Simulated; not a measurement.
# As, PBE: a self-consistent calculation at fixed positions

Program: an electronic-structure code (development build), plane waves with its own PAW datasets. The system is an isolated atom, molecule or cluster in a periodic box.

## Input

Lengths are in Å, energies in eV and positions fractional. Keys for the starting density, mixing and convergence are left out.

```yaml
crystal:
  lattice:
    - [9.332366, 0.0, 0.0]
    - [0.0, 11.255405, 0.0]
    - [0.0, 0.0, 9.546418]
  atoms:
    - { symbol: As, position: [0.413302, 0.647652, 0.070296] }
kpoints:
  mp_grid: { grid: [1, 1, 1], shift: [0.0, 0.0, 0.0] }
magnetization:
  spin_polarized: false
scf:
  occupations: { method: fermi_dirac }
  lower_state_search: "off"
hamiltonian:
  pseudopotentials: { kind: paw }
  xc: pbe
basis:
  ecutwfc: 420
```

## Result

- Free energy: -4851.8816 eV per cell, -4851.8816 eV per atom (its zero depends on the PAW datasets)
- Energy extrapolated to zero smearing: -4851.6737 eV per cell
- Valence electrons: 15
- k-points at the start of the run: 1
- Spin: not polarised

Electrons near each atom are the smooth valence density's integral over a sphere (radii in Å: As 1.40). The spheres may overlap, only waves up to 11 Å⁻¹ are summed, and the values aren't ionic charges.

| Atom | Electrons |
|---|---|
| As 1 | 13.43 |

Long-wave Fourier components of the smooth valence density, as its integral over the cell times exp(-iG·r), in electrons:

| h k l | d, Å | Re | Im |
|---|---|---|---|
| 0 1 0 | 11.255 | -8.66 | 11.6 |
| 0 0 1 | 9.546 | 12.9 | -6.09 |
| 1 0 0 | 9.332 | -12.2 | -7.36 |
| 0 1 1 | 7.280 | -2.75 | 13.5 |
| 0 1 -1 | 7.280 | -12.2 | 6.42 |
| 1 1 0 | 7.184 | 12.7 | -5.13 |
| 1 -1 0 | 7.184 | 1.35 | 13.7 |
| 1 0 1 | 6.673 | -13.5 | -1.39 |
| 1 0 -1 | 6.673 | -7.47 | -11.3 |
| 1 1 1 | 5.740 | 8.89 | -9.62 |
| 1 1 -1 | 5.740 | 13.1 | 0.77 |
| 1 -1 1 | 5.740 | 6.73 | 11.2 |
| 1 -1 -1 | 5.740 | -4.41 | 12.3 |
| 0 2 0 | 5.628 | -3.66 | -12.5 |

This state isn't known to be the ground state.
